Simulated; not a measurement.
# Ag4In2La2, a composed functional: a self-consistent calculation at fixed positions

Program: an electronic-structure code (development build), plane waves with its own PAW datasets. The cell is disordered. It was generated, and needn't be a real material.

## Input

Lengths are in Å, energies in eV and positions fractional. Keys for the starting density, mixing and convergence are left out.

```yaml
crystal:
  lattice:
    - [5.916715, 0.750946, 0.028571]
    - [-0.516108, 5.770682, -0.740978]
    - [-1.039948, -0.442171, 5.821774]
  atoms:
    - { symbol: Ag, position: [0.395986, 0.041698, 0.135198] }
    - { symbol: Ag, position: [0.614866, 0.511149, 0.278841] }
    - { symbol: Ag, position: [0.157436, 0.223751, 0.765261] }
    - { symbol: Ag, position: [0.709117, 0.056158, 0.742344] }
    - { symbol: In, position: [0.837183, 0.581155, 0.750271] }
    - { symbol: In, position: [0.056001, 0.437167, 0.185914] }
    - { symbol: La, position: [0.918817, 0.959521, 0.279582] }
    - { symbol: La, position: [0.318103, 0.691765, 0.661575] }
kpoints:
  mp_grid: { grid: [3, 3, 3], shift: [0.5, 0.5, 0.5] }
magnetization:
  spin_polarized: false
scf:
  occupations: { method: gaussian, width: 0.2284 }
  lower_state_search: "off"
hamiltonian:
  pseudopotentials: { kind: paw }
  xc: { exchange: pbe, correlation: lda }
basis:
  ecutwfc: 420
```

## Result

- Free energy: -54512.2732 eV per cell, -6814.0342 eV per atom (its zero depends on the PAW datasets)
- Energy extrapolated to zero smearing: -54512.2032 eV per cell
- Valence electrons: 124
- k-points at the start of the run: 14
- Spin: not polarised

Electrons near each atom are the smooth valence density's integral over a sphere (radii in Å: Ag 1.40, In 1.40, La 1.40). The spheres may overlap, only waves up to 11 Å⁻¹ are summed, and the values aren't ionic charges.

| Atom | Electrons |
|---|---|
| Ag 1 | 18.09 |
| Ag 2 | 18.07 |
| Ag 3 | 18.20 |
| Ag 4 | 18.06 |
| In 5 | 11.63 |
| In 6 | 11.66 |
| La 7 | 8.29 |
| La 8 | 8.31 |

Long-wave Fourier components of the smooth valence density, as the integral over the cell of the density times exp(-iG·r), in electrons:

| h k l | d, Å | Re | Im |
|---|---|---|---|
| 1 0 0 | 5.868 | -1.35 | 5.31 |
| 0 1 0 | 5.743 | 3.22 | -14.9 |
| 0 0 1 | 5.740 | 7.47 | 4.17 |
| 1 0 -1 | 4.518 | 1.37 | -22.9 |
| 0 1 -1 | 4.481 | 2.02 | -21.8 |
| 1 1 0 | 4.112 | -20.4 | -13.0 |
| 1 -1 0 | 4.097 | 2.26 | 0.21 |
| 1 1 -1 | 3.829 | -8.27 | 3.89 |
| 1 0 1 | 3.786 | -3.87 | 5.40 |
| 0 1 1 | 3.739 | 15.1 | 4.57 |
| 1 -1 1 | 3.344 | -28.5 | -7.28 |
| 1 -1 -1 | 3.326 | 13.6 | -3.68 |
| 1 1 1 | 3.005 | -26.1 | -10.6 |
| 2 0 0 | 2.934 | -9.08 | -10.0 |

This state isn't known to be the ground state.
